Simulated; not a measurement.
# Cm2O4, PBE: a self-consistent calculation at fixed positions

Program: an electronic-structure code (development build), plane waves with its own PAW datasets. The cell is a known structure type with other elements put in, at an estimated volume. It was generated, and needn't be a real material.

## Input

Lengths are in Å, energies in eV and positions fractional. Keys for the starting density, mixing and convergence are left out.

```yaml
crystal:
  lattice:
    - [2.70717348, 2.70717348, 0.0]
    - [-2.70717348, 2.70717348, 0.0]
    - [0.0, 0.0, 5.41434697]
  atoms:
    - { symbol: Cm, position: [0.0, 0.0, 0.0], spin: 6.0 }
    - { symbol: Cm, position: [0.5, 0.5, 0.5], spin: 6.0 }
    - { symbol: O, position: [0.5, 0.0, 0.25] }
    - { symbol: O, position: [0.0, 0.5, 0.75] }
    - { symbol: O, position: [0.5, 0.0, 0.75] }
    - { symbol: O, position: [0.0, 0.5, 0.25] }
kpoints:
  mp_grid: { grid: [5, 5, 4], shift: [0.0, 0.0, 0.0] }
magnetization:
  spin_polarized: true
scf:
  occupations: { method: fermi_dirac }
hamiltonian:
  pseudopotentials: { kind: paw }
  xc: pbe
basis:
  ecutwfc: 420
```

## Result

- Free energy: -34665.3287 eV per cell, -5777.5548 eV per atom (its zero depends on the PAW datasets)
- Energy extrapolated to zero smearing: -34665.2631 eV per cell
- Valence electrons: 60
- k-points at the start of the run: 18
- Spin: collinear
- Total spin moment of the cell: about 12.0 μB

Electrons near each atom are the smooth valence density's integral over a sphere (radii in Å: Cm 1.40, O 0.95). The spheres may overlap, only waves up to 11 Å⁻¹ are summed, and the values aren't ionic charges. The spin moments are the program's own, from other spheres that don't overlap.

| Atom | Electrons | Spin moment, μB |
|---|---|---|
| Cm 1 | 15.45 | 5.79 |
| Cm 2 | 15.45 | 5.79 |
| O 3 | 5.67 | -0.12 |
| O 4 | 5.67 | -0.12 |
| O 5 | 5.67 | -0.12 |
| O 6 | 5.67 | -0.12 |

Long-wave Fourier components of the smooth valence density, as its integral over the cell times exp(-iG·r), in electrons:

| h k l | d, Å | Re | Im |
|---|---|---|---|
| 0 1 1 | 3.126 | 19.9 | 0.00 |
| 0 1 -1 | 3.126 | 19.9 | 0.00 |
| 1 0 1 | 3.126 | 19.9 | 0.00 |
| 1 0 -1 | 3.126 | 19.9 | 0.00 |
| 0 0 2 | 2.707 | 0.20 | 0.00 |
| 1 1 0 | 2.707 | 0.20 | 0.00 |
| 1 -1 0 | 2.707 | 0.20 | 0.00 |
| 1 1 2 | 1.914 | 21.3 | 0.00 |
| 1 1 -2 | 1.914 | 21.3 | 0.00 |
| 1 -1 2 | 1.914 | 21.3 | 0.00 |
| 1 -1 -2 | 1.914 | 21.3 | 0.00 |
| 0 2 0 | 1.914 | 21.3 | 0.00 |
| 2 0 0 | 1.914 | 21.3 | 0.00 |
| 0 1 3 | 1.633 | 6.84 | 0.00 |

This state isn't known to be the ground state. An open f shell has many self-consistent states, and a run often ends in a higher one.
